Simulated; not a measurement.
# CuO2Ca2Br2, PBE: a self-consistent calculation at fixed positions

Program: an electronic-structure code (development build), plane waves with its own PAW datasets. The cell is a known structure type with other elements put in, then strained and with its atoms displaced. It was generated, and needn't be a real material.

## Input

Lengths are in Å, energies in eV and positions fractional. Keys for the starting density, mixing and convergence are left out.

```yaml
crystal:
  lattice:
    - [0.009033, 3.973834, -0.005575]
    - [3.982259, 0.009033, -0.002147]
    - [1.999804, 2.00223, -7.702352]
  atoms:
    - { symbol: Cu, position: [0.992699, 0.005424, 0.000238] }
    - { symbol: O, position: [0.50468, 0.994139, 0.004497] }
    - { symbol: O, position: [0.989481, 0.500599, 0.995259] }
    - { symbol: Ca, position: [0.38705, 0.41225, 0.204554] }
    - { symbol: Ca, position: [0.603248, 0.61279, 0.789819] }
    - { symbol: Br, position: [0.181979, 0.181608, 0.634275] }
    - { symbol: Br, position: [0.809315, 0.811423, 0.367536] }
kpoints:
  mp_grid: { grid: [5, 5, 3], shift: [0.5, 0.5, 0.0] }
magnetization:
  spin_polarized: false
scf:
  occupations: { method: fermi_dirac }
  lower_state_search: "off"
hamiltonian:
  pseudopotentials: { kind: paw }
  xc: pbe
basis:
  ecutwfc: 420
```

## Result

- Free energy: -16968.1349 eV per cell, -2424.0193 eV per atom (its zero depends on the PAW datasets)
- Energy extrapolated to zero smearing: -16968.1101 eV per cell
- Valence electrons: 65
- k-points at the start of the run: 38
- Spin: not polarised

Electrons near each atom are the smooth valence density's integral over a sphere (radii in Å: Cu 1.40, O 0.95, Ca 1.40, Br 1.40). The spheres may overlap, only waves up to 11 Å⁻¹ are summed, and the values aren't ionic charges.

| Atom | Electrons |
|---|---|
| Cu 1 | 18.97 |
| O 2 | 5.64 |
| O 3 | 5.64 |
| Ca 4 | 8.46 |
| Ca 5 | 8.45 |
| Br 6 | 6.15 |
| Br 7 | 6.15 |

Long-wave Fourier components of the smooth valence density, as its integral over the cell times exp(-iG·r), in electrons:

| h k l | d, Å | Re | Im |
|---|---|---|---|
| 0 0 1 | 7.699 | 26.2 | 0.11 |
| 0 1 1 | 3.856 | 8.87 | 0.05 |
| 0 1 0 | 3.854 | 8.35 | 0.61 |
| 1 0 1 | 3.850 | 8.49 | 1.05 |
| 0 0 2 | 3.849 | 13.8 | -0.43 |
| 1 0 0 | 3.845 | 8.65 | 0.98 |
| 0 1 2 | 3.148 | 13.3 | -1.17 |
| 1 0 2 | 3.146 | 12.7 | 1.80 |
| 0 1 -1 | 3.145 | 12.8 | -0.58 |
| 1 0 -1 | 3.138 | 13.4 | 0.72 |
| 1 1 1 | 2.819 | 21.1 | -0.28 |
| 1 -1 0 | 2.807 | 20.9 | 2.29 |
| 1 1 2 | 2.650 | 5.33 | -0.33 |
| 1 1 0 | 2.645 | 4.99 | -0.41 |

This state isn't known to be the ground state.
